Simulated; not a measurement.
# SrFeO2, a composed functional: a self-consistent calculation at fixed positions

Program: an electronic-structure code (development build), plane waves with its own PAW datasets. The cell is strained, with displaced atoms. It was generated, and needn't be a real material.

## Input

Lengths are in Å, energies in eV and positions fractional. Keys for the starting density, mixing and convergence are left out.

```yaml
crystal:
  lattice:
    - [4.101431, 0.017815, 0.040873]
    - [0.017815, 4.055936, -0.0383]
    - [0.035586, -0.033346, 3.540482]
  atoms:
    - { symbol: Sr, position: [0.454339, 0.487645, 0.490611] }
    - { symbol: Fe, position: [0.99748, 0.004263, 0.044237], spin: 4.0 }
    - { symbol: O, position: [0.462393, 0.012953, 0.948475] }
    - { symbol: O, position: [0.959768, 0.420008, 0.99021] }
kpoints:
  mp_grid: { grid: [3, 3, 3], shift: [0, 0, 0] }
magnetization:
  spin_polarized: true
scf:
  occupations: { method: gaussian, width: 0.0347 }
hamiltonian:
  pseudopotentials: { kind: paw }
  xc: { exchange: pbesol, correlation: pbesol, exx: { coeff: 0.212 } }
basis:
  ecutwfc: 420
```

## Result

The hybrid ran on the mesh above. Its free energy and density were then corrected to a 5×5×5 mesh, by adding the change that a PBEsol run showed between the two meshes.

- Free energy: -9089.3014 eV per cell, -2272.3253 eV per atom (its zero depends on the PAW datasets)
- Valence electrons: 38
- k-points at the start of the run: 14
- Spin: collinear
- Total spin moment of the cell: about 4.4 μB

Electrons near each atom are the smooth valence density's integral over a sphere (radii in Å: Sr 1.40, Fe 1.40, O 0.95). The spheres may overlap, only waves up to 11 Å⁻¹ are summed, and the values aren't ionic charges. The spin moments are the program's own, from other spheres that don't overlap.

| Atom | Electrons | Spin moment, μB |
|---|---|---|
| Sr 1 | 8.06 | 0.00 |
| Fe 2 | 16.04 | 3.09 |
| O 3 | 5.67 | 0.15 |
| O 4 | 5.76 | 0.17 |

Long-wave Fourier components of the smooth valence density, as its integral over the cell times exp(-iG·r), in electrons:

| h k l | d, Å | Re | Im |
|---|---|---|---|
| 1 0 0 | 4.101 | 6.85 | -1.52 |
| 0 1 0 | 4.055 | 7.33 | -3.85 |
| 0 0 1 | 3.539 | 15.9 | -1.74 |
| 1 1 0 | 2.897 | 7.61 | -2.35 |
| 1 -1 0 | 2.870 | 6.82 | 1.12 |
| 1 0 1 | 2.707 | 14.5 | -2.30 |
| 0 1 -1 | 2.692 | 14.3 | -0.76 |
| 1 0 -1 | 2.653 | 13.8 | 5.08 |
| 0 1 1 | 2.642 | 14.3 | -3.79 |
| 1 -1 1 | 2.260 | -0.14 | -4.44 |
| 1 1 1 | 2.242 | 0.64 | -8.03 |
| 1 1 -1 | 2.241 | -0.01 | -0.09 |
| 1 -1 -1 | 2.200 | -0.84 | 3.50 |
| 2 0 0 | 2.050 | 16.2 | 4.54 |

This state isn't known to be the ground state.
